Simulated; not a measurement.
# Cl4Au2Cd2, a composed functional: a self-consistent calculation at fixed positions

Program: an electronic-structure code (development build), plane waves with its own PAW datasets. The cell is a known structure type with other elements put in, at an estimated volume. It was generated, and needn't be a real material.

## Input

Lengths are in Å, energies in eV and positions fractional. Keys for the starting density, mixing and convergence are left out.

```yaml
crystal:
  lattice:
    - [3.801889, 0.0, 0.0]
    - [1.900945, -5.611569, 0.0]
    - [0.0, 0.0, -8.297008]
  atoms:
    - { symbol: Cl, position: [0.61077, 0.77846, 0.94839] }
    - { symbol: Cl, position: [0.38923, 0.22154, 0.44839] }
    - { symbol: Cl, position: [0.38923, 0.22154, 0.05161] }
    - { symbol: Cl, position: [0.61077, 0.77846, 0.55161] }
    - { symbol: Au, position: [0.08659, 0.82682, 0.75] }
    - { symbol: Au, position: [0.91341, 0.17318, 0.25] }
    - { symbol: Cd, position: [0.8391, 0.3218, 0.75] }
    - { symbol: Cd, position: [0.1609, 0.6782, 0.25] }
kpoints:
  mp_grid: { grid: [5, 3, 2], shift: [0.0, 0.0, 0.0] }
magnetization:
  spin_polarized: false
scf:
  occupations: { method: fermi_dirac }
  lower_state_search: "off"
hamiltonian:
  pseudopotentials: { kind: paw }
  xc:
    exchange: { pbe: { weight: 1.0, kappa: 1.122, mu: 0.1862 } }
    correlation: lda
basis:
  ecutwfc: 420
```

## Result

- Free energy: -47328.3299 eV per cell, -5916.0412 eV per atom (its zero depends on the PAW datasets)
- Energy extrapolated to zero smearing: -47328.2857 eV per cell
- Valence electrons: 106
- k-points at the start of the run: 16
- Spin: not polarised

Electrons near each atom are the smooth valence density's integral over a sphere (radii in Å: Cl 1.28, Au 1.40, Cd 1.40). The spheres may overlap, only waves up to 11 Å⁻¹ are summed, and the values aren't ionic charges.

| Atom | Electrons |
|---|---|
| Cl 1 | 6.28 |
| Cl 2 | 6.28 |
| Cl 3 | 6.28 |
| Cl 4 | 6.28 |
| Au 5 | 17.82 |
| Au 6 | 17.82 |
| Cd 7 | 18.56 |
| Cd 8 | 18.56 |

Long-wave Fourier components of the smooth valence density, as its integral over the cell times exp(-iG·r), in electrons:

| h k l | d, Å | Re | Im |
|---|---|---|---|
| 0 1 0 | 5.612 | 4.03 | 0.00 |
| 0 1 1 | 4.648 | -3.83 | 0.00 |
| 0 1 -1 | 4.648 | 3.83 | 0.00 |
| 0 0 2 | 4.149 | -45.2 | 0.00 |
| 1 0 0 | 3.601 | 25.6 | 0.00 |
| 1 1 0 | 3.601 | 25.6 | 0.00 |
| 0 1 2 | 3.336 | 2.75 | 0.00 |
| 0 1 -2 | 3.336 | 2.75 | 0.00 |
| 1 0 1 | 3.303 | -14.4 | 0.00 |
| 1 0 -1 | 3.303 | 14.4 | 0.00 |
| 1 1 1 | 3.303 | 14.4 | 0.00 |
| 1 1 -1 | 3.303 | -14.4 | 0.00 |
| 0 2 0 | 2.806 | -40.2 | 0.00 |
| 1 0 2 | 2.719 | -39.2 | 0.00 |

This state isn't known to be the ground state.
